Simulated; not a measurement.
# La6Br6Ga2, r2SCAN: a self-consistent calculation at fixed positions

Program: an electronic-structure code (development build), plane waves with its own PAW datasets. The cell is a slab in vacuum. It was generated, and needn't be a real material.

## Input

Lengths are in Å, energies in eV and positions fractional. Keys for the starting density, mixing and convergence are left out.

```yaml
crystal:
  lattice:
    - [5.919339, 0.0, 0.0]
    - [-0.042611, -8.648729, 0.0]
    - [0.0, 0.0, 23.41342632]
  atoms:
    - { symbol: La, position: [0.479032, 0.376875, 0.44934552] }
    - { symbol: La, position: [0.472538, 0.841879, 0.63696044] }
    - { symbol: La, position: [0.011955, 0.615445, 0.36303956] }
    - { symbol: La, position: [0.9898, 0.114238, 0.5427505] }
    - { symbol: La, position: [0.48354, 0.857045, 0.45583711] }
    - { symbol: La, position: [0.491568, 0.321515, 0.6345577] }
    - { symbol: Br, position: [0.50235, 0.109865, 0.36316698] }
    - { symbol: Br, position: [0.483636, 0.61329, 0.54493347] }
    - { symbol: Br, position: [0.009939, 0.355377, 0.45535036] }
    - { symbol: Br, position: [0.974649, 0.83605, 0.63379993] }
    - { symbol: Br, position: [0.015233, 0.850838, 0.45676544] }
    - { symbol: Br, position: [0.986213, 0.342281, 0.62578674] }
    - { symbol: Ga, position: [0.48606, 0.608986, 0.36481937] }
    - { symbol: Ga, position: [0.501959, 0.090725, 0.54375165] }
kpoints:
  mp_grid: { grid: [3, 2, 1], shift: [0.5, 0.5, 0.0] }
magnetization:
  spin_polarized: false
scf:
  occupations: { method: fermi_dirac, width: 0.068 }
  lower_state_search: "off"
hamiltonian:
  pseudopotentials: { kind: paw }
  xc: r2scan
efield:
  axis: 3
  dipole_correction: true
basis:
  ecutwfc: 500
```

## Result

- Free energy: -61942.3797 eV per cell, -4424.4557 eV per atom (its zero depends on the PAW datasets)
- Energy extrapolated to zero smearing: -61942.3228 eV per cell
- Valence electrons: 134
- k-points at the start of the run: 3
- Spin: not polarised

Electrons near each atom are the smooth valence density's integral over a sphere (radii in Å: La 1.40, Br 1.40, Ga 1.40). The spheres may overlap, only waves up to 11 Å⁻¹ are summed, and the values aren't ionic charges.

| Atom | Electrons |
|---|---|
| La 1 | 8.23 |
| La 2 | 8.17 |
| La 3 | 8.21 |
| La 4 | 8.26 |
| La 5 | 8.24 |
| La 6 | 8.18 |
| Br 7 | 6.10 |
| Br 8 | 6.20 |
| Br 9 | 6.24 |
| Br 10 | 6.16 |
| Br 11 | 6.24 |
| Br 12 | 6.22 |
| Ga 13 | 12.10 |
| Ga 14 | 12.23 |

Long-wave Fourier components of the smooth valence density, as its integral over the cell times exp(-iG·r), in electrons:

| h k l | d, Å | Re | Im |
|---|---|---|---|
| 0 0 1 | 23.413 | -107 | 1.33 |
| 0 0 2 | 11.707 | 45.6 | -1.14 |
| 0 1 0 | 8.649 | 1.05 | 1.56 |
| 0 1 1 | 8.113 | 5.60 | 15.0 |
| 0 1 -1 | 8.113 | -13.9 | -11.9 |
| 0 0 3 | 7.804 | 9.32 | -0.02 |
| 0 1 2 | 6.956 | -3.35 | -27.4 |
| 0 1 -2 | 6.956 | 25.3 | 11.2 |
| 1 0 0 | 5.919 | -28.9 | -4.75 |
| 0 0 4 | 5.853 | -28.8 | 0.61 |
| 0 1 3 | 5.794 | -3.93 | 28.1 |
| 0 1 -3 | 5.794 | -28.2 | -3.51 |
| 1 0 1 | 5.739 | 21.1 | 6.61 |
| 1 0 -1 | 5.739 | 24.4 | 1.09 |

This state isn't known to be the ground state.
